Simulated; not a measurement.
# Ru5Sr, r2SCAN: a self-consistent calculation at fixed positions

Program: an electronic-structure code (development build), plane waves with its own PAW datasets. The cell is disordered. It was generated, and needn't be a real material.

## Input

Lengths are in Å, energies in eV and positions fractional. Keys for the starting density, mixing and convergence are left out.

```yaml
crystal:
  lattice:
    - [5.132362, 0.956035, -1.425894]
    - [0.335776, 4.814957, 0.959547]
    - [-0.116106, 0.878877, 4.969947]
  atoms:
    - { symbol: Ru, position: [0.136163, 0.398981, 0.928631] }
    - { symbol: Ru, position: [0.237117, 0.742901, 0.207199] }
    - { symbol: Ru, position: [0.549743, 0.48792, 0.77699] }
    - { symbol: Ru, position: [0.787967, 0.984041, 0.75909] }
    - { symbol: Ru, position: [0.284257, 0.069554, 0.510021] }
    - { symbol: Sr, position: [0.796254, 0.546105, 0.323401] }
kpoints:
  mp_grid: { grid: [4, 4, 4], shift: [0.0, 0.0, 0.5] }
magnetization:
  spin_polarized: false
scf:
  occupations: { method: fermi_dirac }
  lower_state_search: "off"
hamiltonian:
  pseudopotentials: { kind: paw }
  xc: r2scan
basis:
  ecutwfc: 500
```

## Result

- Free energy: -33002.1931 eV per cell, -5500.3655 eV per atom (its zero depends on the PAW datasets)
- Energy extrapolated to zero smearing: -33002.0276 eV per cell
- Valence electrons: 90
- k-points at the start of the run: 32
- Spin: not polarised

Electrons near each atom are the smooth valence density's integral over a sphere (radii in Å: Ru 1.40, Sr 1.40). The spheres may overlap, only waves up to 11 Å⁻¹ are summed, and the values aren't ionic charges.

| Atom | Electrons |
|---|---|
| Ru 1 | 15.01 |
| Ru 2 | 15.11 |
| Ru 3 | 15.09 |
| Ru 4 | 15.05 |
| Ru 5 | 15.00 |
| Sr 6 | 8.39 |

Long-wave Fourier components of the smooth valence density, as its integral over the cell times exp(-iG·r), in electrons:

| h k l | d, Å | Re | Im |
|---|---|---|---|
| 1 0 0 | 4.988 | -0.45 | -12.1 |
| 0 0 1 | 4.417 | 1.98 | 12.9 |
| 0 1 0 | 4.369 | -5.65 | 2.03 |
| 0 1 1 | 4.108 | -2.02 | 3.53 |
| 1 0 -1 | 4.083 | 24.2 | 6.70 |
| 1 1 0 | 3.938 | 2.76 | -1.48 |
| 1 -1 -1 | 3.226 | 10.6 | -1.17 |
| 1 1 1 | 3.119 | -7.69 | 11.4 |
| 1 -1 0 | 2.879 | 3.71 | 0.71 |
| 1 0 1 | 2.852 | -7.57 | -6.43 |
| 1 1 -1 | 2.788 | 11.5 | 11.7 |
| 0 1 -1 | 2.599 | -24.0 | -0.46 |
| 2 0 -1 | 2.590 | 1.54 | -21.6 |
| 2 1 0 | 2.524 | -19.2 | 9.70 |

This state isn't known to be the ground state.
